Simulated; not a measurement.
# Sm4Se3O4, PBE: a self-consistent calculation at fixed positions

Program: an electronic-structure code (development build), plane waves with its own PAW datasets. The cell is disordered. It was generated, and needn't be a real material.

## Input

Lengths are in Å, energies in eV and positions fractional. Keys for the starting density, mixing and convergence are left out.

```yaml
crystal:
  lattice:
    - [6.627608, 0.980572, 1.405192]
    - [0.693266, 5.58296, 0.24989]
    - [-0.683547, 0.608232, 5.751655]
  atoms:
    - { symbol: Sm, position: [0.29217, 0.134947, 0.775468] }
    - { symbol: Sm, position: [0.954116, 0.646626, 0.993002] }
    - { symbol: Sm, position: [0.843306, 0.404695, 0.541765] }
    - { symbol: Sm, position: [0.533517, 0.297251, 0.180822] }
    - { symbol: Se, position: [0.97158, 0.109319, 0.142345] }
    - { symbol: Se, position: [0.434003, 0.722693, 0.496417] }
    - { symbol: Se, position: [0.714368, 0.945144, 0.6009] }
    - { symbol: O, position: [0.221783, 0.52183, 0.45952] }
    - { symbol: O, position: [0.34912, 0.76574, 0.152114] }
    - { symbol: O, position: [0.162879, 0.28821, 0.264056] }
    - { symbol: O, position: [0.01207, 0.779157, 0.384003] }
kpoints:
  mp_grid: { grid: [3, 4, 3], shift: [0.0, 0.0, 0.0] }
magnetization:
  spin_polarized: false
scf:
  occupations: { method: fermi_dirac }
  lower_state_search: "off"
hamiltonian:
  pseudopotentials: { kind: paw }
  xc: pbe
basis:
  ecutwfc: 420
```

## Result

- Free energy: -51636.6715 eV per cell, -4694.2429 eV per atom (its zero depends on the PAW datasets)
- Energy extrapolated to zero smearing: -51635.2056 eV per cell
- Valence electrons: 136
- k-points at the start of the run: 19
- Spin: not polarised

Electrons near each atom are the smooth valence density's integral over a sphere (radii in Å: Sm 1.40, Se 1.40, O 0.95). The spheres may overlap, only waves up to 11 Å⁻¹ are summed, and the values aren't ionic charges.

| Atom | Electrons |
|---|---|
| Sm 1 | 13.74 |
| Sm 2 | 13.73 |
| Sm 3 | 13.81 |
| Sm 4 | 13.72 |
| Se 5 | 15.21 |
| Se 6 | 15.05 |
| Se 7 | 15.14 |
| O 8 | 5.48 |
| O 9 | 5.47 |
| O 10 | 5.54 |
| O 11 | 5.48 |

Long-wave Fourier components of the smooth valence density, as its integral over the cell times exp(-iG·r), in electrons:

| h k l | d, Å | Re | Im |
|---|---|---|---|
| 1 0 0 | 6.574 | 7.73 | 0.51 |
| 0 0 1 | 5.758 | -15.5 | -13.1 |
| 0 1 0 | 5.389 | 2.87 | -2.90 |
| 1 1 0 | 4.829 | -2.46 | -0.94 |
| 1 0 1 | 4.493 | 10.6 | -13.4 |
| 1 0 -1 | 4.186 | 20.0 | -0.99 |
| 0 1 1 | 4.169 | -0.79 | -4.48 |
| 1 1 1 | 4.009 | 3.99 | -19.0 |
| 0 1 -1 | 3.736 | 10.8 | -20.7 |
| 1 -1 0 | 3.720 | -2.16 | 6.59 |
| 1 1 -1 | 3.453 | -4.44 | 31.1 |
| 2 0 0 | 3.287 | 9.38 | 20.4 |
| 2 1 0 | 3.201 | -17.7 | 2.07 |
| 1 -1 -1 | 3.176 | 6.74 | -21.6 |

This state isn't known to be the ground state.
